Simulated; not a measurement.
# O2Ni2Zr2, PBE: a self-consistent calculation at fixed positions

Program: an electronic-structure code (development build), plane waves with its own PAW datasets. The cell is a known structure type with other elements put in, at an estimated volume. It was generated, and needn't be a real material.

## Input

Lengths are in Å, energies in eV and positions fractional. Keys for the starting density, mixing and convergence are left out.

```yaml
crystal:
  lattice:
    - [3.355333, 0.0, 0.0]
    - [1.677667, -5.138632, 0.0]
    - [0.0, 0.0, -4.048921]
  atoms:
    - { symbol: O, position: [0.2152, 0.5696, 0.75] }
    - { symbol: O, position: [0.7848, 0.4304, 0.25] }
    - { symbol: Ni, position: [0.571, 0.858, 0.75] }
    - { symbol: Ni, position: [0.429, 0.142, 0.25] }
    - { symbol: Zr, position: [0.86, 0.28, 0.75] }
    - { symbol: Zr, position: [0.14, 0.72, 0.25] }
kpoints:
  mp_grid: { grid: [6, 4, 5], shift: [0.5, 0.5, 0.0] }
magnetization:
  spin_polarized: false
scf:
  occupations: { method: cold, width: 0.0446 }
  lower_state_search: "off"
hamiltonian:
  pseudopotentials: { kind: paw }
  xc: pbe
basis:
  ecutwfc: 420
```

## Result

- Free energy: -21186.5077 eV per cell, -3531.0846 eV per atom (its zero depends on the PAW datasets)
- Energy extrapolated to zero smearing: -21186.5073 eV per cell
- Valence electrons: 72
- k-points at the start of the run: 36
- Spin: not polarised

Electrons near each atom are the smooth valence density's integral over a sphere (radii in Å: O 0.95, Ni 1.38, Zr 1.40). The spheres may overlap, only waves up to 11 Å⁻¹ are summed, and the values aren't ionic charges.

| Atom | Electrons |
|---|---|
| O 1 | 5.77 |
| O 2 | 5.77 |
| Ni 3 | 17.96 |
| Ni 4 | 17.96 |
| Zr 5 | 10.29 |
| Zr 6 | 10.29 |

Long-wave Fourier components of the smooth valence density, as its integral over the cell times exp(-iG·r), in electrons:

| h k l | d, Å | Re | Im |
|---|---|---|---|
| 0 1 0 | 5.139 | 7.41 | 0.00 |
| 1 0 0 | 3.190 | -15.4 | 0.00 |
| 1 1 0 | 3.190 | -15.4 | 0.00 |
| 0 1 1 | 3.180 | -13.1 | 0.00 |
| 0 1 -1 | 3.180 | 13.1 | 0.00 |
| 0 2 0 | 2.569 | -9.04 | 0.00 |
| 1 0 1 | 2.506 | -10.2 | 0.00 |
| 1 0 -1 | 2.506 | 10.2 | 0.00 |
| 1 1 1 | 2.506 | 10.2 | 0.00 |
| 1 1 -1 | 2.506 | -10.2 | 0.00 |
| 1 2 0 | 2.397 | -17.9 | 0.00 |
| 1 -1 0 | 2.397 | -17.9 | 0.00 |
| 0 2 1 | 2.169 | -19.5 | 0.00 |
| 0 2 -1 | 2.169 | 19.5 | 0.00 |

This state isn't known to be the ground state.
